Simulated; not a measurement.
# Sr4Pd4In2, HSE06: a self-consistent calculation at fixed positions

Program: an electronic-structure code (development build), plane waves with its own PAW datasets. The cell matches entry 7222639 of the Crystallography Open Database, at 0.974 times its volume per atom.

## Input

Lengths are in Å, energies in eV and positions fractional. Keys for the starting density, mixing and convergence are left out.

```yaml
crystal:
  lattice:
    - [0.0, 5.983078, 0.0]
    - [5.198387, -2.991539, 0.0]
    - [1.94746, 0.0, -8.000936]
  atoms:
    - { symbol: Sr, position: [0.49104, 0.70288, 0.64786] }
    - { symbol: Sr, position: [0.78816, 0.29712, 0.85214] }
    - { symbol: Sr, position: [0.50896, 0.29712, 0.35214] }
    - { symbol: Sr, position: [0.21184, 0.70288, 0.14786] }
    - { symbol: Pd, position: [0.2688, 0.26626, 0.99699] }
    - { symbol: Pd, position: [0.00254, 0.73374, 0.50301] }
    - { symbol: Pd, position: [0.7312, 0.73374, 0.00301] }
    - { symbol: Pd, position: [0.99746, 0.26626, 0.49699] }
    - { symbol: In, position: [0.1345, 0.0, 0.75] }
    - { symbol: In, position: [0.8655, 0.0, 0.25] }
kpoints:
  mp_grid: { grid: [2, 2, 2], shift: [0, 0, 0] }
magnetization:
  spin_polarized: false
scf:
  occupations: { method: fermi_dirac, width: 0.0366 }
hamiltonian:
  pseudopotentials: { kind: paw }
  xc: hse06
basis:
  ecutwfc: 420
```

## Result

The hybrid ran on the mesh above. Its free energy and density were then corrected to a 4×4×3 mesh, by adding the change that a PBE run showed between the two meshes.

- Free energy: -53298.9278 eV per cell, -5329.8928 eV per atom (its zero depends on the PAW datasets)
- Valence electrons: 138
- k-points at the start of the run: 6
- Spin: not polarised

Electrons near each atom are the smooth valence density's integral over a sphere (radii in Å: Sr 1.40, Pd 1.40, In 1.40). The spheres may overlap, only waves up to 11 Å⁻¹ are summed, and the values aren't ionic charges.

| Atom | Electrons |
|---|---|
| Sr 1 | 8.05 |
| Sr 2 | 8.05 |
| Sr 3 | 8.05 |
| Sr 4 | 8.05 |
| Pd 5 | 17.35 |
| Pd 6 | 17.35 |
| Pd 7 | 17.35 |
| Pd 8 | 17.35 |
| In 9 | 11.59 |
| In 10 | 11.59 |

Long-wave Fourier components of the smooth valence density, as its integral over the cell times exp(-iG·r), in electrons:

| h k l | d, Å | Re | Im |
|---|---|---|---|
| 1 0 0 | 5.148 | 30.3 | 0.00 |
| 1 -1 0 | 5.148 | 30.3 | 0.00 |
| 0 1 0 | 5.051 | 6.22 | 0.00 |
| 1 0 1 | 4.588 | -17.6 | 0.00 |
| 1 -1 -1 | 4.588 | 17.6 | 0.00 |
| 1 0 -1 | 4.110 | -28.3 | 0.00 |
| 1 -1 1 | 4.110 | 28.3 | 0.00 |
| 0 0 2 | 4.000 | 30.4 | 0.00 |
| 0 1 2 | 3.574 | 1.40 | 0.00 |
| 1 0 2 | 3.361 | 4.24 | 0.00 |
| 1 -1 -2 | 3.361 | 4.24 | 0.00 |
| 2 -1 0 | 2.991 | -11.5 | 0.00 |
| 1 0 -2 | 2.989 | 20.9 | 0.00 |
| 1 -1 2 | 2.989 | 20.9 | 0.00 |

This state isn't known to be the ground state.
